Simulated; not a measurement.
# GaMn3C, r2SCAN: a self-consistent calculation at fixed positions

Program: an electronic-structure code (development build), plane waves with its own PAW datasets. The cell matches entry 1008110 of the Crystallography Open Database, at 0.996 times its volume per atom.

## Input

Lengths are in Å, energies in eV and positions fractional. Keys for the starting density, mixing and convergence are left out.

```yaml
crystal:
  lattice:
    - [3.890768, 0.0, 0.0]
    - [0.0, 3.890768, 0.0]
    - [0.0, 0.0, 3.890768]
  atoms:
    - { symbol: Ga, position: [0.0, 0.0, 0.0] }
    - { symbol: Mn, position: [0.0, 0.5, 0.5] }
    - { symbol: Mn, position: [0.5, 0.0, 0.5] }
    - { symbol: Mn, position: [0.5, 0.5, 0.0] }
    - { symbol: C, position: [0.5, 0.5, 0.5] }
kpoints:
  mp_grid: { grid: [5, 5, 5], shift: [0.0, 0.0, 0.0] }
magnetization:
  spin_polarized: false
scf:
  occupations: { method: fermi_dirac }
  lower_state_search: "off"
hamiltonian:
  pseudopotentials: { kind: paw }
  xc: r2scan
basis:
  ecutwfc: 500
```

## Result

- Free energy: -15752.3292 eV per cell, -3150.4658 eV per atom (its zero depends on the PAW datasets)
- Energy extrapolated to zero smearing: -15752.1969 eV per cell
- Valence electrons: 62
- k-points at the start of the run: 10
- Spin: not polarised

Electrons near each atom are the smooth valence density's integral over a sphere (radii in Å: Ga 1.40, Mn 1.40, C 1.06). The spheres may overlap, only waves up to 11 Å⁻¹ are summed, and the values aren't ionic charges.

| Atom | Electrons |
|---|---|
| Ga 1 | 12.17 |
| Mn 2 | 15.01 |
| Mn 3 | 15.01 |
| Mn 4 | 15.01 |
| C 5 | 4.27 |

Long-wave Fourier components of the smooth valence density, as its integral over the cell times exp(-iG·r), in electrons:

| h k l | d, Å | Re | Im |
|---|---|---|---|
| 0 0 1 | 3.891 | -4.54 | 0.00 |
| 0 1 0 | 3.891 | -4.54 | 0.00 |
| 1 0 0 | 3.891 | -4.54 | 0.00 |
| 0 1 1 | 2.751 | 0.94 | 0.00 |
| 0 1 -1 | 2.751 | 0.94 | 0.00 |
| 1 0 1 | 2.751 | 0.94 | 0.00 |
| 1 0 -1 | 2.751 | 0.94 | 0.00 |
| 1 1 0 | 2.751 | 0.94 | 0.00 |
| 1 -1 0 | 2.751 | 0.94 | 0.00 |
| 1 1 1 | 2.246 | 30.9 | 0.00 |
| 1 1 -1 | 2.246 | 30.9 | 0.00 |
| 1 -1 1 | 2.246 | 30.9 | 0.00 |
| 1 -1 -1 | 2.246 | 30.9 | 0.00 |
| 0 0 2 | 1.945 | 29.7 | 0.00 |

This state isn't known to be the ground state.
